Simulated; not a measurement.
# As2Rb2H4O8, PBE: a self-consistent calculation at fixed positions

Program: an electronic-structure code (development build), plane waves with its own PAW datasets. The cell is a known structure type with other elements put in, at an estimated volume. It was generated, and needn't be a real material.

## Input

Lengths are in Å, energies in eV and positions fractional. Keys for the starting density, mixing and convergence are left out.

```yaml
crystal:
  lattice:
    - [6.169633, 0.0, 4.558247]
    - [0.0, 6.20663, 0.0]
    - [-1.582886, 0.0, 4.558247]
  atoms:
    - { symbol: As, position: [0.2458, 0.75, 0.2883] }
    - { symbol: As, position: [0.7542, 0.25, 0.7117] }
    - { symbol: Rb, position: [0.2619, 0.25, 0.7904] }
    - { symbol: Rb, position: [0.7381, 0.75, 0.2096] }
    - { symbol: H, position: [0.413101, 0.75, 0.791759] }
    - { symbol: H, position: [0.586899, 0.25, 0.208241] }
    - { symbol: O, position: [0.3998, 0.75, 0.9987] }
    - { symbol: O, position: [0.6002, 0.25, 0.0013] }
    - { symbol: O, position: [0.3355, 0.75, 0.5204] }
    - { symbol: O, position: [0.6645, 0.25, 0.4796] }
    - { symbol: H, position: [0.0, 0.5, 0.5] }
    - { symbol: H, position: [0.0, 0.0, 0.5] }
    - { symbol: O, position: [0.1303, 0.55, 0.2878] }
    - { symbol: O, position: [0.8697, 0.05, 0.7122] }
    - { symbol: O, position: [0.8697, 0.45, 0.7122] }
    - { symbol: O, position: [0.1303, 0.95, 0.2878] }
kpoints:
  mp_grid: { grid: [3, 3, 4], shift: [0.0, 0.0, 0.0] }
magnetization:
  spin_polarized: false
scf:
  occupations: { method: tetrahedron }
  lower_state_search: "off"
hamiltonian:
  pseudopotentials: { kind: paw }
  xc: pbe
total_charge: -1
basis:
  ecutwfc: 420
```

## Result

- Free energy: -20834.9341 eV per cell, -1302.1834 eV per atom (its zero depends on the PAW datasets)
- Valence electrons: 101
- k-points at the start of the run: 14
- Spin: not polarised

Electrons near each atom are the smooth valence density's integral over a sphere (radii in Å: As 1.40, Rb 1.40, H 0.66, O 0.95). The spheres may overlap, only waves up to 11 Å⁻¹ are summed, and the values aren't ionic charges.

| Atom | Electrons |
|---|---|
| As 1 | 20.10 |
| As 2 | 20.10 |
| Rb 3 | 7.48 |
| Rb 4 | 7.48 |
| H 5 | 1.03 |
| H 6 | 1.03 |
| O 7 | 6.21 |
| O 8 | 6.21 |
| O 9 | 6.13 |
| O 10 | 6.13 |
| H 11 | 0.76 |
| H 12 | 0.76 |
| O 13 | 6.09 |
| O 14 | 6.09 |
| O 15 | 6.09 |
| O 16 | 6.09 |

Long-wave Fourier components of the smooth valence density, as its integral over the cell times exp(-iG·r), in electrons:

| h k l | d, Å | Re | Im |
|---|---|---|---|
| 1 0 0 | 7.324 | 0.37 | 0.00 |
| 1 1 0 | 4.735 | 33.2 | 0.00 |
| 1 -1 0 | 4.735 | -33.2 | 0.00 |
| 0 0 1 | 4.607 | -8.73 | 0.00 |
| 1 0 1 | 4.558 | -33.6 | 0.00 |
| 0 1 1 | 3.699 | 35.0 | 0.00 |
| 0 1 -1 | 3.699 | -35.0 | 0.00 |
| 1 1 1 | 3.674 | -5.86 | 0.00 |
| 1 -1 1 | 3.674 | 5.86 | 0.00 |
| 2 0 0 | 3.662 | -33.4 | 0.00 |
| 1 0 -1 | 3.463 | 15.7 | 0.00 |
| 2 0 1 | 3.401 | -13.9 | 0.00 |
| 2 1 0 | 3.154 | -9.94 | 0.00 |
| 2 -1 0 | 3.154 | 9.94 | 0.00 |

This state isn't known to be the ground state.
